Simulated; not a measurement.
# Si2CaCu2, PBE +U: a self-consistent calculation at fixed positions

Program: an electronic-structure code (development build), plane waves with its own PAW datasets. The cell is strained, with displaced atoms. It was generated, and needn't be a real material.

## Input

Lengths are in Å, energies in eV and positions fractional. Keys for the starting density, mixing and convergence are left out.

```yaml
crystal:
  lattice:
    - [0.117388, 3.990117, 0.062054]
    - [3.985906, 0.117388, -0.092077]
    - [2.165605, 1.976953, -4.957919]
  atoms:
    - { symbol: Si, position: [0.432804, 0.319453, 0.262075] }
    - { symbol: Si, position: [0.628903, 0.64393, 0.792056] }
    - { symbol: Ca, position: [0.003171, 0.041025, 0.026737] }
    - { symbol: Cu, position: [0.782395, 0.21831, 0.527078], spin: 1.0 }
    - { symbol: Cu, position: [0.233396, 0.786315, 0.485954], spin: 1.0 }
kpoints:
  mp_grid: { grid: [5, 5, 4], shift: [0.0, 0.0, 0.0] }
magnetization:
  spin_polarized: true
scf:
  occupations: { method: gaussian, width: 0.0574 }
hamiltonian:
  pseudopotentials: { kind: paw }
  xc: pbe
  hubbard:
    sites: [{ species: Cu, l: d, u_eff: 4.73 }]
    projectors: all-electron-ortho-atomic
basis:
  ecutwfc: 420
```

## Result

- Free energy: -16338.3495 eV per cell, -3267.6699 eV per atom (its zero depends on the PAW datasets)
- Energy extrapolated to zero smearing: -16338.3476 eV per cell
- Valence electrons: 56
- k-points at the start of the run: 51
- Spin: collinear, with every site's spin moment under 0.01 μB

Electrons near each atom are the smooth valence density's integral over a sphere (radii in Å: Si 1.40, Ca 1.40, Cu 1.40). The spheres may overlap, only waves up to 11 Å⁻¹ are summed, and the values aren't ionic charges.

| Atom | Electrons |
|---|---|
| Si 1 | 3.94 |
| Si 2 | 3.63 |
| Ca 3 | 8.62 |
| Cu 4 | 18.95 |
| Cu 5 | 19.00 |

Long-wave Fourier components of the smooth valence density, as its integral over the cell times exp(-iG·r), in electrons:

| h k l | d, Å | Re | Im |
|---|---|---|---|
| 0 0 1 | 4.937 | -25.7 | -0.01 |
| 0 1 1 | 3.752 | 0.13 | -2.45 |
| 1 0 0 | 3.737 | 8.63 | 0.21 |
| 1 0 1 | 3.652 | -4.48 | 0.40 |
| 0 1 0 | 3.630 | 11.3 | -2.00 |
| 1 1 1 | 2.903 | -21.7 | 0.17 |
| 1 -1 0 | 2.734 | -19.6 | 1.62 |
| 0 1 2 | 2.597 | 3.26 | -2.71 |
| 1 0 -1 | 2.580 | 4.77 | 0.69 |
| 1 1 2 | 2.514 | 30.0 | -6.65 |
| 1 0 2 | 2.497 | 15.6 | -3.42 |
| 1 1 0 | 2.491 | 30.8 | -2.99 |
| 0 1 -1 | 2.478 | -3.52 | -0.42 |
| 0 0 2 | 2.469 | 28.8 | -3.28 |

This state isn't known to be the ground state.
